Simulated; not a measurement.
# BaPtSc3, PBE with spin-orbit coupling: a self-consistent calculation at fixed positions

Program: an electronic-structure code (development build), plane waves with its own PAW datasets. The cell is a known structure type with other elements put in, at an estimated volume. It was generated, and needn't be a real material.

## Input

Lengths are in Å, energies in eV and positions fractional. Keys for the starting density, mixing and convergence are left out.

```yaml
crystal:
  lattice:
    - [0.0, 4.809637, 0.0]
    - [4.809637, 0.0, 0.0]
    - [2.404819, 2.404819, -5.346624]
  atoms:
    - { symbol: Ba, position: [0.0, 0.0, 0.0] }
    - { symbol: Pt, position: [0.35808, 0.35808, 0.28384] }
    - { symbol: Sc, position: [0.60039, 0.60039, 0.79922] }
    - { symbol: Sc, position: [0.24971, 0.74971, 0.50058] }
    - { symbol: Sc, position: [0.74971, 0.24971, 0.50058] }
kpoints:
  mp_grid: { grid: [4, 4, 4], shift: [0.0, 0.0, 0.0] }
magnetization:
  noncollinear: true
  spin_orbit: true
scf:
  occupations: { method: fermi_dirac }
hamiltonian:
  pseudopotentials: { kind: paw_fr }
  xc: pbe
basis:
  ecutwfc: 420
```

## Result

- Free energy: -24920.0370 eV per cell, -4984.0074 eV per atom (its zero depends on the PAW datasets)
- Energy extrapolated to zero smearing: -24919.9089 eV per cell
- Valence electrons: 61
- k-points at the start of the run: 64 (the crystal's symmetry wasn't imposed)
- Spin: spinor wavefunctions, with every site's spin moment under 0.01 μB

Electrons near each atom are the smooth valence density's integral over a sphere (radii in Å: Ba 1.40, Pt 1.40, Sc 1.40). The spheres may overlap, only waves up to 11 Å⁻¹ are summed, and the values aren't ionic charges.

| Atom | Electrons |
|---|---|
| Ba 1 | 7.44 |
| Pt 2 | 17.09 |
| Sc 3 | 9.75 |
| Sc 4 | 9.68 |
| Sc 5 | 9.68 |

Long-wave Fourier components of the smooth valence density, as its integral over the cell times exp(-iG·r), in electrons:

| h k l | d, Å | Re | Im |
|---|---|---|---|
| 0 0 1 | 5.347 | -11.6 | -6.29 |
| 0 1 1 | 4.386 | -9.69 | 6.16 |
| 1 0 1 | 4.386 | -9.69 | 6.16 |
| 0 1 0 | 4.386 | -9.69 | -6.16 |
| 1 0 0 | 4.386 | -9.69 | -6.16 |
| 1 -1 0 | 3.401 | 9.39 | 0.00 |
| 1 1 1 | 3.401 | 9.39 | 0.00 |
| 1 1 2 | 2.870 | 14.9 | -4.41 |
| 1 -1 1 | 2.870 | 14.9 | -4.41 |
| 1 -1 -1 | 2.870 | 14.9 | 4.41 |
| 1 1 0 | 2.870 | 14.9 | 4.41 |
| 0 1 2 | 2.864 | 14.3 | -1.09 |
| 1 0 2 | 2.864 | 14.3 | -1.09 |
| 0 1 -1 | 2.864 | 14.3 | 1.09 |

This state isn't known to be the ground state.
